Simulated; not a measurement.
# C2O10Zr2Na2, r2SCAN: a self-consistent calculation at fixed positions

Program: an electronic-structure code (development build), plane waves with its own PAW datasets. The cell is a known structure type with other elements put in, then strained and with its atoms displaced. It was generated, and needn't be a real material.

## Input

Lengths are in Å, energies in eV and positions fractional. Keys for the starting density, mixing and convergence are left out.

```yaml
crystal:
  lattice:
    - [4.543637, 0.003852, -0.007916]
    - [0.008472, 10.023933, -0.029464]
    - [-0.007121, -0.01205, 4.099127]
  atoms:
    - { symbol: C, position: [0.001313, 0.502323, 0.443133] }
    - { symbol: C, position: [0.497224, 0.998115, 0.544764] }
    - { symbol: O, position: [0.257211, 0.999178, 0.69718] }
    - { symbol: O, position: [0.760784, 0.498302, 0.290536] }
    - { symbol: O, position: [0.743054, 0.999182, 0.717423] }
    - { symbol: O, position: [0.242697, 0.497702, 0.289335] }
    - { symbol: O, position: [0.992964, 0.805537, 0.24941] }
    - { symbol: O, position: [0.502715, 0.30369, 0.74584] }
    - { symbol: O, position: [0.992441, 0.195343, 0.249714] }
    - { symbol: O, position: [0.49558, 0.69653, 0.74392] }
    - { symbol: O, position: [0.500774, 0.996711, 0.237285] }
    - { symbol: O, position: [0.999549, 0.495705, 0.759241] }
    - { symbol: Zr, position: [0.99926, 0.998207, 0.246721] }
    - { symbol: Zr, position: [0.501935, 0.499711, 0.744101] }
    - { symbol: Na, position: [0.996801, 0.250068, 0.746718] }
    - { symbol: Na, position: [0.508107, 0.754234, 0.253814] }
kpoints:
  mp_grid: { grid: [4, 2, 5], shift: [0.5, 0.0, 0.5] }
magnetization:
  spin_polarized: false
scf:
  occupations: { method: fermi_dirac }
  lower_state_search: "off"
hamiltonian:
  pseudopotentials: { kind: paw }
  xc: r2scan
basis:
  ecutwfc: 500
```

## Result

- Free energy: -17559.9003 eV per cell, -1097.4938 eV per atom (its zero depends on the PAW datasets)
- Energy extrapolated to zero smearing: -17559.7130 eV per cell
- Valence electrons: 110
- k-points at the start of the run: 20
- Spin: not polarised

Electrons near each atom are the smooth valence density's integral over a sphere (radii in Å: C 1.06, O 0.95, Zr 1.40, Na 1.40). The spheres may overlap, only waves up to 11 Å⁻¹ are summed, and the values aren't ionic charges.

| Atom | Electrons |
|---|---|
| C 1 | 6.16 |
| C 2 | 6.11 |
| O 3 | 6.07 |
| O 4 | 6.07 |
| O 5 | 5.97 |
| O 6 | 6.05 |
| O 7 | 5.59 |
| O 8 | 5.56 |
| O 9 | 5.60 |
| O 10 | 5.61 |
| O 11 | 6.08 |
| O 12 | 6.03 |
| Zr 13 | 10.41 |
| Zr 14 | 10.37 |
| Na 15 | 8.64 |
| Na 16 | 8.65 |

Long-wave Fourier components of the smooth valence density, as its integral over the cell times exp(-iG·r), in electrons:

| h k l | d, Å | Re | Im |
|---|---|---|---|
| 0 1 0 | 10.024 | 0.34 | 0.06 |
| 0 2 0 | 5.012 | 23.0 | 1.59 |
| 1 0 0 | 4.544 | 0.15 | 1.10 |
| 1 1 0 | 4.141 | 5.74 | -14.8 |
| 1 -1 0 | 4.136 | 5.75 | 15.1 |
| 0 0 1 | 4.099 | -10.4 | -0.22 |
| 0 1 -1 | 3.802 | -14.1 | 10.6 |
| 0 1 1 | 3.786 | 14.9 | -10.8 |
| 1 2 0 | 3.369 | 0.11 | -0.94 |
| 1 -2 0 | 3.363 | 0.34 | -0.46 |
| 0 3 0 | 3.341 | -0.69 | 0.14 |
| 0 2 -1 | 3.182 | -8.42 | 0.30 |
| 0 2 1 | 3.164 | -7.27 | -0.35 |
| 1 0 -1 | 3.049 | 0.15 | 10.3 |

This state isn't known to be the ground state.
